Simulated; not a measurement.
# Ag2P2Ba2, PBE with spin-orbit coupling: a self-consistent calculation at fixed positions

Program: an electronic-structure code (development build), plane waves with its own PAW datasets. The cell is a known structure type with other elements put in, at an estimated volume. It was generated, and needn't be a real material.

## Input

Lengths are in Å, energies in eV and positions fractional. Keys for the starting density, mixing and convergence are left out.

```yaml
crystal:
  lattice:
    - [2.291312, 3.968664, 0.0]
    - [-2.291312, 3.968664, 0.0]
    - [0.0, 0.0, 8.694385]
  atoms:
    - { symbol: Ag, position: [0.0, 0.0, 0.0] }
    - { symbol: Ag, position: [0.0, 0.0, 0.5] }
    - { symbol: P, position: [0.3333, 0.3334, 0.75] }
    - { symbol: P, position: [0.6666, 0.6667, 0.25] }
    - { symbol: Ba, position: [0.3333, 0.3334, 0.25] }
    - { symbol: Ba, position: [0.6666, 0.6667, 0.75] }
kpoints:
  mp_grid: { grid: [5, 5, 2], shift: [0.0, 0.0, 0.0] }
magnetization:
  noncollinear: true
  spin_orbit: true
scf:
  occupations: { method: methfessel_paxton, width: 0.0208 }
hamiltonian:
  pseudopotentials: { kind: paw_fr }
  xc: pbe
basis:
  ecutwfc: 420
```

## Result

- Free energy: -28603.6394 eV per cell, -4767.2732 eV per atom (its zero depends on the PAW datasets)
- Energy extrapolated to zero smearing: -28603.6393 eV per cell
- Valence electrons: 68
- k-points at the start of the run: 18
- Spin: spinor wavefunctions, with every site's spin moment under 0.01 μB

Electrons near each atom are the smooth valence density's integral over a sphere (radii in Å: Ag 1.40, P 1.39, Ba 1.40). The spheres may overlap, only waves up to 11 Å⁻¹ are summed, and the values aren't ionic charges.

| Atom | Electrons |
|---|---|
| Ag 1 | 17.90 |
| Ag 2 | 17.90 |
| P 3 | 4.50 |
| P 4 | 4.50 |
| Ba 5 | 7.63 |
| Ba 6 | 7.63 |

Long-wave Fourier components of the smooth valence density, as its integral over the cell times exp(-iG·r), in electrons:

| h k l | d, Å | Re | Im |
|---|---|---|---|
| 0 0 2 | 4.347 | 12.8 | 0.00 |
| 0 1 0 | 3.969 | 21.7 | 0.00 |
| 1 0 0 | 3.969 | 21.7 | 0.00 |
| 1 1 0 | 3.969 | 21.7 | 0.00 |
| 0 1 1 | 3.610 | -3.56 | 0.00 |
| 0 1 -1 | 3.610 | 3.56 | 0.00 |
| 1 0 1 | 3.610 | -3.56 | 0.00 |
| 1 0 -1 | 3.610 | 3.56 | 0.00 |
| 1 1 1 | 3.610 | 3.56 | 0.00 |
| 1 1 -1 | 3.610 | -3.56 | 0.00 |
| 0 1 2 | 2.931 | 29.8 | 0.00 |
| 0 1 -2 | 2.931 | 29.8 | 0.00 |
| 1 0 2 | 2.931 | 29.8 | 0.00 |
| 1 0 -2 | 2.931 | 29.8 | 0.00 |

This state isn't known to be the ground state.
